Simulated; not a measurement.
# NdAg3, PBEsol: a self-consistent calculation at fixed positions

Program: an electronic-structure code (development build), plane waves with its own PAW datasets. The cell is a known structure type with other elements put in, at an estimated volume. It was generated, and needn't be a real material.

## Input

Lengths are in Å, energies in eV and positions fractional. Keys for the starting density, mixing and convergence are left out.

```yaml
crystal:
  lattice:
    - [4.301527, 0.0, 0.0]
    - [0.0, 4.301527, 0.0]
    - [0.0, 0.0, 4.301527]
  atoms:
    - { symbol: Nd, position: [0.0, 0.0, 0.0] }
    - { symbol: Ag, position: [0.0, 0.5, 0.5] }
    - { symbol: Ag, position: [0.5, 0.0, 0.5] }
    - { symbol: Ag, position: [0.5, 0.5, 0.0] }
kpoints:
  mp_grid: { grid: [4, 4, 4], shift: [0.0, 0.0, 0.0] }
magnetization:
  spin_polarized: false
scf:
  occupations: { method: fermi_dirac }
  lower_state_search: "off"
hamiltonian:
  pseudopotentials: { kind: paw }
  xc: pbesol
basis:
  ecutwfc: 420
```

## Result

- Free energy: -29800.6941 eV per cell, -7450.1735 eV per atom (its zero depends on the PAW datasets)
- Energy extrapolated to zero smearing: -29800.3477 eV per cell
- Valence electrons: 71
- k-points at the start of the run: 10
- Spin: not polarised

Electrons near each atom are the smooth valence density's integral over a sphere (radii in Å: Nd 1.40, Ag 1.40). The spheres may overlap, only waves up to 11 Å⁻¹ are summed, and the values aren't ionic charges.

| Atom | Electrons |
|---|---|
| Nd 1 | 11.60 |
| Ag 2 | 18.13 |
| Ag 3 | 18.13 |
| Ag 4 | 18.13 |

Long-wave Fourier components of the smooth valence density, as its integral over the cell times exp(-iG·r), in electrons:

| h k l | d, Å | Re | Im |
|---|---|---|---|
| 0 0 1 | 4.301 | -6.15 | 0.00 |
| 0 1 0 | 4.301 | -6.15 | 0.00 |
| 1 0 0 | 4.301 | -6.15 | 0.00 |
| 0 1 1 | 3.042 | -6.06 | 0.00 |
| 0 1 -1 | 3.042 | -6.06 | 0.00 |
| 1 0 1 | 3.042 | -6.06 | 0.00 |
| 1 0 -1 | 3.042 | -6.06 | 0.00 |
| 1 1 0 | 3.042 | -6.06 | 0.00 |
| 1 -1 0 | 3.042 | -6.06 | 0.00 |
| 1 1 1 | 2.483 | 37.1 | 0.00 |
| 1 1 -1 | 2.483 | 37.1 | 0.00 |
| 1 -1 1 | 2.483 | 37.1 | 0.00 |
| 1 -1 -1 | 2.483 | 37.1 | 0.00 |
| 0 0 2 | 2.151 | 31.2 | 0.00 |

This state isn't known to be the ground state.
